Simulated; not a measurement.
# Pb2SrAl2, a composed functional: a self-consistent calculation at fixed positions

Program: an electronic-structure code (development build), plane waves with its own PAW datasets. The cell is a crystal's, with a point defect. It was generated, and needn't be a real material.

## Input

Lengths are in Å, energies in eV and positions fractional. Keys for the starting density, mixing and convergence are left out.

```yaml
crystal:
  lattice:
    - [-0.130918, 4.409353, -0.04174]
    - [4.410693, -0.130918, 0.110724]
    - [2.000986, 2.191579, -5.545207]
  atoms:
    - { symbol: Pb, position: [0.385246, 0.400748, 0.244579] }
    - { symbol: Sr, position: [0.606107, 0.619891, 0.745767] }
    - { symbol: Pb, position: [0.012567, 0.011422, 0.004411] }
    - { symbol: Al, position: [0.749132, 0.234187, 0.49711] }
    - { symbol: Al, position: [0.258428, 0.771736, 0.490022] }
kpoints:
  mp_grid: { grid: [3, 3, 2], shift: [0, 0, 0] }
magnetization:
  spin_polarized: false
scf:
  occupations: { method: fermi_dirac }
hamiltonian:
  pseudopotentials: { kind: paw }
  xc: { preset: r2scan0, exx: 0.077 }
basis:
  ecutwfc: 500
```

## Result

The hybrid ran on the mesh above. Its free energy and density were then corrected to a 5×4×3 mesh, by adding the change that an r2SCAN run showed between the two meshes.

- Free energy: -28470.5523 eV per cell, -5694.1105 eV per atom (its zero depends on the PAW datasets)
- Valence electrons: 44
- k-points at the start of the run: 10
- Spin: not polarised

Electrons near each atom are the smooth valence density's integral over a sphere (radii in Å: Pb 1.40, Sr 1.40, Al 1.40). The spheres may overlap, only waves up to 11 Å⁻¹ are summed, and the values aren't ionic charges.

| Atom | Electrons |
|---|---|
| Pb 1 | 12.43 |
| Sr 2 | 8.55 |
| Pb 3 | 12.02 |
| Al 4 | 2.30 |
| Al 5 | 2.31 |

Long-wave Fourier components of the smooth valence density, as its integral over the cell times exp(-iG·r), in electrons:

| h k l | d, Å | Re | Im |
|---|---|---|---|
| 0 0 1 | 5.574 | 7.77 | -4.10 |
| 0 1 0 | 4.164 | -2.52 | -2.06 |
| 1 0 1 | 4.119 | -0.76 | 0.97 |
| 1 0 0 | 4.072 | -2.68 | -3.26 |
| 0 1 1 | 4.026 | -0.71 | 2.02 |
| 1 -1 0 | 3.208 | 19.7 | 1.18 |
| 1 1 1 | 3.025 | 18.4 | -1.97 |
| 0 1 -1 | 2.911 | 14.2 | -3.23 |
| 1 0 2 | 2.863 | 15.6 | 1.61 |
| 1 -1 1 | 2.840 | 8.25 | -3.08 |
| 1 0 -1 | 2.817 | 14.1 | -2.51 |
| 0 0 2 | 2.787 | -3.50 | -1.09 |
| 0 1 2 | 2.773 | 15.3 | 0.81 |
| 1 -1 -1 | 2.725 | 7.07 | 2.87 |

This state isn't known to be the ground state.
